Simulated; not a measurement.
# Si2BLi4, r2SCAN: a self-consistent calculation at fixed positions

Program: an electronic-structure code (development build), plane waves with its own PAW datasets. The cell is a known structure type with other elements put in, then strained and with its atoms displaced. It was generated, and needn't be a real material.

## Input

Lengths are in Å, energies in eV and positions fractional. Keys for the starting density, mixing and convergence are left out.

```yaml
crystal:
  lattice:
    - [4.287009, 0.13613, -0.081608]
    - [-2.025612, 3.669033, 0.002836]
    - [-2.215936, 1.117611, 5.931247]
  atoms:
    - { symbol: Si, position: [0.400205, 0.611745, 0.208387] }
    - { symbol: Si, position: [0.269657, 0.707987, 0.809085] }
    - { symbol: B, position: [0.154589, 0.890491, 0.386133] }
    - { symbol: Li, position: [0.844304, 0.177436, 0.512333] }
    - { symbol: Li, position: [0.72397, 0.311098, 0.094775] }
    - { symbol: Li, position: [0.981057, 0.963331, 0.991203] }
    - { symbol: Li, position: [0.567992, 0.478345, 0.624403] }
kpoints:
  mp_grid: { grid: [5, 5, 3], shift: [0.5, 0.0, 0.5] }
magnetization:
  spin_polarized: false
scf:
  occupations: { method: fermi_dirac, width: 0.0838 }
  lower_state_search: "off"
hamiltonian:
  pseudopotentials: { kind: paw }
  xc: r2scan
basis:
  ecutwfc: 500
```

## Result

- Free energy: -2253.7405 eV per cell, -321.9629 eV per atom (its zero depends on the PAW datasets)
- Energy extrapolated to zero smearing: -2253.7159 eV per cell
- Valence electrons: 23
- k-points at the start of the run: 38
- Spin: not polarised

Electrons near each atom are the smooth valence density's integral over a sphere (radii in Å: Si 1.40, B 1.15, Li 1.40). The spheres may overlap, only waves up to 11 Å⁻¹ are summed, and the values aren't ionic charges.

| Atom | Electrons |
|---|---|
| Si 1 | 3.27 |
| Si 2 | 3.28 |
| B 3 | 2.29 |
| Li 4 | 2.71 |
| Li 5 | 2.88 |
| Li 6 | 2.98 |
| Li 7 | 2.89 |

Long-wave Fourier components of the smooth valence density, as its integral over the cell times exp(-iG·r), in electrons:

| h k l | d, Å | Re | Im |
|---|---|---|---|
| 0 0 1 | 5.899 | 0.32 | -0.90 |
| 1 0 0 | 3.698 | 0.39 | 0.60 |
| 0 1 0 | 3.664 | -0.29 | 0.35 |
| 1 0 -1 | 3.560 | 0.77 | 0.34 |
| 1 -1 -1 | 3.558 | 0.17 | -0.73 |
| 1 -1 0 | 3.321 | -0.09 | -0.28 |
| 0 0 2 | 2.950 | 2.89 | -2.08 |
| 0 1 -1 | 2.879 | 1.09 | 1.65 |
| 1 0 1 | 2.831 | 0.99 | -0.73 |
| 1 -1 -2 | 2.830 | 0.90 | 0.35 |
| 1 0 -2 | 2.652 | -0.44 | 0.26 |
| 0 1 2 | 2.544 | 0.00 | 0.91 |
| 1 -1 1 | 2.501 | -0.03 | 0.50 |
| 1 1 0 | 2.211 | 6.87 | -0.61 |

This state isn't known to be the ground state.
